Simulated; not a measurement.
# LaGe, r2SCAN: a self-consistent calculation at fixed positions

Program: an electronic-structure code (development build), plane waves with its own PAW datasets. The cell is a known structure type with other elements put in, at an estimated volume. It was generated, and needn't be a real material.

## Input

Lengths are in Å, energies in eV and positions fractional. Keys for the starting density, mixing and convergence are left out.

```yaml
crystal:
  lattice:
    - [0.0, 3.022707, 3.022707]
    - [3.022707, 0.0, 3.022707]
    - [3.022707, 3.022707, 0.0]
  atoms:
    - { symbol: La, position: [0.0, 0.0, 0.0] }
    - { symbol: Ge, position: [0.5, 0.5, 0.5] }
kpoints:
  mp_grid: { grid: [5, 5, 5], shift: [0.0, 0.0, 0.0] }
magnetization:
  spin_polarized: false
scf:
  occupations: { method: gaussian, width: 0.0227 }
  lower_state_search: "off"
hamiltonian:
  pseudopotentials: { kind: paw }
  xc: r2scan
basis:
  ecutwfc: 500
```

## Result

- Free energy: -10568.9125 eV per cell, -5284.4562 eV per atom (its zero depends on the PAW datasets)
- Energy extrapolated to zero smearing: -10568.9114 eV per cell
- Valence electrons: 25
- k-points at the start of the run: 10
- Spin: not polarised

Electrons near each atom are the smooth valence density's integral over a sphere (radii in Å: La 1.40, Ge 1.40). The spheres may overlap, only waves up to 11 Å⁻¹ are summed, and the values aren't ionic charges.

| Atom | Electrons |
|---|---|
| La 1 | 8.22 |
| Ge 2 | 13.05 |

Long-wave Fourier components of the smooth valence density, as the integral over the cell of the density times exp(-iG·r), in electrons:

| h k l | d, Å | Re | Im |
|---|---|---|---|
| 0 0 1 | 3.490 | -5.55 | 0.00 |
| 0 1 0 | 3.490 | -5.55 | 0.00 |
| 1 0 0 | 3.490 | -5.55 | 0.00 |
| 1 1 1 | 3.490 | -5.55 | 0.00 |
| 0 1 1 | 3.023 | 13.7 | 0.00 |
| 1 0 1 | 3.023 | 13.7 | 0.00 |
| 1 1 0 | 3.023 | 13.7 | 0.00 |
| 0 1 -1 | 2.137 | 9.44 | 0.00 |
| 1 0 -1 | 2.137 | 9.44 | 0.00 |
| 1 1 2 | 2.137 | 9.44 | 0.00 |
| 1 2 1 | 2.137 | 9.44 | 0.00 |
| 1 -1 0 | 2.137 | 9.44 | 0.00 |
| 2 1 1 | 2.137 | 9.44 | 0.00 |
| 1 1 -1 | 1.823 | -5.76 | 0.00 |

This state isn't known to be the ground state.
